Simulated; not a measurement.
# HfO2, B3LYP: a self-consistent calculation at fixed positions

Program: an electronic-structure code (development build), plane waves with its own PAW datasets. The cell matches entry 9009016 of the Crystallography Open Database, at 0.989 times its volume per atom.

## Input

Lengths are in Å, energies in eV and positions fractional. Keys for the starting density, mixing and convergence are left out.

```yaml
crystal:
  lattice:
    - [0.0, 2.548293, 2.548293]
    - [2.548293, 0.0, 2.548293]
    - [2.548293, 2.548293, 0.0]
  atoms:
    - { symbol: Hf, position: [0.0, 0.0, 0.0] }
    - { symbol: O, position: [0.25, 0.25, 0.25] }
    - { symbol: O, position: [0.75, 0.75, 0.75] }
kpoints:
  mp_grid: { grid: [4, 4, 4], shift: [0, 0, 0] }
magnetization:
  spin_polarized: false
scf:
  occupations: { method: gaussian, width: 0.0379 }
hamiltonian:
  pseudopotentials: { kind: paw }
  xc: b3lyp
basis:
  ecutwfc: 420
```

## Result

The hybrid ran on the mesh above. Its free energy and density were then corrected to a 6×6×6 mesh, by adding the change that a BLYP run showed between the two meshes.

- Free energy: -16878.3599 eV per cell, -5626.1200 eV per atom (its zero depends on the PAW datasets)
- Valence electrons: 38
- k-points at the start of the run: 8
- Spin: not polarised

Electrons near each atom are the smooth valence density's integral over a sphere (radii in Å: Hf 1.40, O 0.95). The spheres may overlap, only waves up to 11 Å⁻¹ are summed, and the values aren't ionic charges.

| Atom | Electrons |
|---|---|
| Hf 1 | 24.01 |
| O 2 | 5.87 |
| O 3 | 5.87 |

Long-wave Fourier components of the smooth valence density, as its integral over the cell times exp(-iG·r), in electrons:

| h k l | d, Å | Re | Im |
|---|---|---|---|
| 0 1 0 | 2.942 | 17.1 | 0.00 |
| 1 0 0 | 2.942 | 17.1 | 0.00 |
| 0 0 1 | 2.942 | 17.1 | 0.00 |
| 1 1 1 | 2.942 | 17.1 | 0.00 |
| 1 1 0 | 2.548 | 7.22 | 0.00 |
| 0 1 1 | 2.548 | 7.22 | 0.00 |
| 1 0 1 | 2.548 | 7.22 | 0.00 |
| 1 -1 0 | 1.802 | 15.9 | 0.00 |
| 0 1 -1 | 1.802 | 15.9 | 0.00 |
| 1 0 -1 | 1.802 | 15.9 | 0.00 |
| 1 1 2 | 1.802 | 15.9 | 0.00 |
| 1 2 1 | 1.802 | 15.9 | 0.00 |
| 2 1 1 | 1.802 | 15.9 | 0.00 |
| 0 1 2 | 1.537 | 8.19 | 0.00 |

This state isn't known to be the ground state.
